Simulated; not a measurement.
# Ca2Ir4K8, PBE: a self-consistent calculation at fixed positions

Program: an electronic-structure code (development build), plane waves with its own PAW datasets. The cell is a known structure type with other elements put in, at an estimated volume. It was generated, and needn't be a real material.

## Input

Lengths are in Å, energies in eV and positions fractional. Keys for the starting density, mixing and convergence are left out.

```yaml
crystal:
  lattice:
    - [0.0, 7.827802, 0.0]
    - [7.827802, 0.0, 0.0]
    - [3.913901, 3.913901, -6.565662]
  atoms:
    - { symbol: Ca, position: [0.375, 0.125, 0.75] }
    - { symbol: Ca, position: [0.625, 0.875, 0.25] }
    - { symbol: Ir, position: [0.5, 0.5, 0.0] }
    - { symbol: Ir, position: [0.0, 0.5, 0.5] }
    - { symbol: Ir, position: [0.0, 0.5, 0.0] }
    - { symbol: Ir, position: [0.0, 0.0, 0.5] }
    - { symbol: K, position: [0.3714, 0.4786, 0.35] }
    - { symbol: K, position: [0.9786, 0.2786, 0.85] }
    - { symbol: K, position: [0.7786, 0.1714, 0.35] }
    - { symbol: K, position: [0.6714, 0.8714, 0.85] }
    - { symbol: K, position: [0.6286, 0.5214, 0.65] }
    - { symbol: K, position: [0.0214, 0.7214, 0.15] }
    - { symbol: K, position: [0.2214, 0.8286, 0.65] }
    - { symbol: K, position: [0.3286, 0.1286, 0.15] }
kpoints:
  mp_grid: { grid: [3, 3, 3], shift: [0.0, 0.0, 0.0] }
magnetization:
  spin_polarized: false
scf:
  occupations: { method: fermi_dirac, width: 0.0171 }
  lower_state_search: "off"
hamiltonian:
  pseudopotentials: { kind: paw }
  xc: pbe
basis:
  ecutwfc: 420
```

## Result

- Free energy: -63650.3218 eV per cell, -4546.4516 eV per atom (its zero depends on the PAW datasets)
- Energy extrapolated to zero smearing: -63650.3108 eV per cell
- Valence electrons: 160
- k-points at the start of the run: 6
- Spin: not polarised

Electrons near each atom are the smooth valence density's integral over a sphere (radii in Å: Ca 1.40, Ir 1.40, K 1.40). The spheres may overlap, only waves up to 11 Å⁻¹ are summed, and the values aren't ionic charges.

| Atom | Electrons |
|---|---|
| Ca 1 | 8.41 |
| Ca 2 | 8.41 |
| Ir 3 | 15.84 |
| Ir 4 | 15.84 |
| Ir 5 | 15.84 |
| Ir 6 | 15.84 |
| K 7 | 8.15 |
| K 8 | 8.15 |
| K 9 | 8.15 |
| K 10 | 8.15 |
| K 11 | 8.15 |
| K 12 | 8.15 |
| K 13 | 8.15 |
| K 14 | 8.15 |

Long-wave Fourier components of the smooth valence density, as its integral over the cell times exp(-iG·r), in electrons:

| h k l | d, Å | Re | Im |
|---|---|---|---|
| 0 1 0 | 6.724 | -19.0 | 0.00 |
| 0 1 1 | 6.724 | -19.0 | 0.00 |
| 1 0 0 | 6.724 | 19.0 | 0.00 |
| 1 0 1 | 6.724 | -19.0 | 0.00 |
| 1 1 0 | 4.232 | -6.95 | 0.00 |
| 1 1 2 | 4.232 | 6.95 | 0.00 |
| 1 -1 1 | 4.232 | 6.95 | 0.00 |
| 1 -1 -1 | 4.232 | -6.95 | 0.00 |
| 0 2 1 | 3.914 | -15.9 | 0.00 |
| 2 0 1 | 3.914 | 15.9 | 0.00 |
| 0 1 2 | 3.820 | -19.0 | 0.00 |
| 0 1 -1 | 3.820 | -19.0 | 0.00 |
| 1 0 2 | 3.820 | 19.0 | 0.00 |
| 1 0 -1 | 3.820 | -19.0 | 0.00 |

This state isn't known to be the ground state.
